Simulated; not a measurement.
# MgAlF5, PBE: a self-consistent calculation at fixed positions

Program: an electronic-structure code (development build), plane waves with its own PAW datasets. The cell is strained, with displaced atoms. It was generated, and needn't be a real material.

## Input

Lengths are in Å, energies in eV and positions fractional. Keys for the starting density, mixing and convergence are left out.

```yaml
crystal:
  lattice:
    - [0.015306, -0.049642, 3.513911]
    - [3.687901, -3.169348, 1.81555]
    - [3.621643, 3.108868, -1.784152]
  atoms:
    - { symbol: Mg, position: [0.005133, 0.010739, 0.004735] }
    - { symbol: Al, position: [0.991169, 0.501672, 0.499427] }
    - { symbol: F, position: [0.007108, 0.733409, 0.755163] }
    - { symbol: F, position: [0.99041, 0.245435, 0.252236] }
    - { symbol: F, position: [0.50117, 0.488636, 0.503778] }
    - { symbol: F, position: [0.705009, 0.783448, 0.217143] }
    - { symbol: F, position: [0.287815, 0.215409, 0.786585] }
kpoints:
  mp_grid: { grid: [6, 4, 4], shift: [0.5, 0.0, 0.5] }
magnetization:
  spin_polarized: false
scf:
  occupations: { method: fermi_dirac }
  lower_state_search: "off"
hamiltonian:
  pseudopotentials: { kind: paw }
  xc: pbe
basis:
  ecutwfc: 420
```

## Result

- Free energy: -6513.4298 eV per cell, -930.4900 eV per atom (its zero depends on the PAW datasets)
- Energy extrapolated to zero smearing: -6513.4298 eV per cell
- Valence electrons: 48
- k-points at the start of the run: 48
- Spin: not polarised

Electrons near each atom are the smooth valence density's integral over a sphere (radii in Å: Mg 1.40, Al 1.40, F 0.96). The spheres may overlap, only waves up to 11 Å⁻¹ are summed, and the values aren't ionic charges.

| Atom | Electrons |
|---|---|
| Mg 1 | 9.74 |
| Al 2 | 5.16 |
| F 3 | 6.80 |
| F 4 | 6.83 |
| F 5 | 6.86 |
| F 6 | 6.80 |
| F 7 | 6.80 |

Long-wave Fourier components of the smooth valence density, as its integral over the cell times exp(-iG·r), in electrons:

| h k l | d, Å | Re | Im |
|---|---|---|---|
| 0 1 0 | 4.778 | 2.74 | -1.02 |
| 0 0 1 | 4.702 | 3.42 | -0.12 |
| 0 1 1 | 3.654 | 14.1 | -1.09 |
| 1 1 0 | 3.176 | 1.13 | -0.67 |
| 1 0 -1 | 3.156 | 0.53 | -0.36 |
| 0 1 -1 | 3.113 | 14.2 | 1.10 |
| 1 1 -1 | 3.096 | 11.3 | 0.05 |
| 1 0 0 | 3.024 | 10.2 | -0.15 |
| 0 2 0 | 2.389 | -6.94 | -1.54 |
| 1 2 0 | 2.381 | -9.30 | -3.10 |
| 0 0 2 | 2.351 | -6.80 | 0.02 |
| 1 0 -2 | 2.345 | -9.27 | -0.57 |
| 1 -1 -1 | 2.330 | -9.95 | 0.95 |
| 1 1 1 | 2.329 | -10.1 | -1.54 |

This state isn't known to be the ground state.
